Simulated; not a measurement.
# Nb3Mn3Si3, a composed functional: a self-consistent calculation at fixed positions

Program: an electronic-structure code (development build), plane waves with its own PAW datasets. The cell is a known structure type with other elements put in, at an estimated volume. It was generated, and needn't be a real material.

## Input

Lengths are in Å, energies in eV and positions fractional. Keys for the starting density, mixing and convergence are left out.

```yaml
crystal:
  lattice:
    - [6.529009, 0.0, 0.0]
    - [-3.264505, 5.654292, 0.0]
    - [0.0, 0.0, 3.624898]
  atoms:
    - { symbol: Nb, position: [0.582, 0.0, 0.5] }
    - { symbol: Nb, position: [0.418, 0.418, 0.5] }
    - { symbol: Nb, position: [0.0, 0.582, 0.5] }
    - { symbol: Mn, position: [0.252, 0.0, 0.0] }
    - { symbol: Mn, position: [0.748, 0.748, 0.0] }
    - { symbol: Mn, position: [0.0, 0.252, 0.0] }
    - { symbol: Si, position: [0.3333, 0.6667, 0.0] }
    - { symbol: Si, position: [0.6667, 0.3333, 0.0] }
    - { symbol: Si, position: [0.0, 0.0, 0.5] }
kpoints:
  mp_grid: { grid: [3, 3, 5], shift: [0.0, 0.0, 0.0] }
magnetization:
  spin_polarized: false
scf:
  occupations: { method: fermi_dirac }
  lower_state_search: "off"
hamiltonian:
  pseudopotentials: { kind: paw }
  xc: { exchange: r2scan, correlation: pbe }
basis:
  ecutwfc: 500
```

## Result

- Free energy: -27319.8410 eV per cell, -3035.5379 eV per atom (its zero depends on the PAW datasets)
- Energy extrapolated to zero smearing: -27319.6976 eV per cell
- Valence electrons: 96
- k-points at the start of the run: 12
- Spin: not polarised

Electrons near each atom are the smooth valence density's integral over a sphere (radii in Å: Nb 1.40, Mn 1.40, Si 1.40). The spheres may overlap, only waves up to 11 Å⁻¹ are summed, and the values aren't ionic charges.

| Atom | Electrons |
|---|---|
| Nb 1 | 11.25 |
| Nb 2 | 11.24 |
| Nb 3 | 11.25 |
| Mn 4 | 14.76 |
| Mn 5 | 14.76 |
| Mn 6 | 14.76 |
| Si 7 | 3.89 |
| Si 8 | 3.89 |
| Si 9 | 3.87 |

Long-wave Fourier components of the smooth valence density, as its integral over the cell times exp(-iG·r), in electrons:

| h k l | d, Å | Re | Im |
|---|---|---|---|
| 1 0 0 | 5.654 | 5.23 | 0.00 |
| 0 1 0 | 5.654 | 5.23 | 0.00 |
| 1 -1 0 | 5.654 | 5.22 | 0.00 |
| 0 0 1 | 3.625 | 12.1 | 0.00 |
| 1 1 0 | 3.264 | -16.2 | -8.66 |
| 2 -1 0 | 3.264 | -16.2 | 8.66 |
| 1 -2 0 | 3.264 | -16.2 | -8.66 |
| 0 1 1 | 3.052 | 13.1 | 0.00 |
| 0 1 -1 | 3.052 | 13.1 | 0.00 |
| 1 0 1 | 3.052 | 13.1 | 0.00 |
| 1 0 -1 | 3.052 | 13.1 | 0.00 |
| 1 -1 1 | 3.052 | 13.1 | 0.00 |
| 1 -1 -1 | 3.052 | 13.1 | 0.00 |
| 2 0 0 | 2.827 | 2.66 | 0.00 |

This state isn't known to be the ground state.
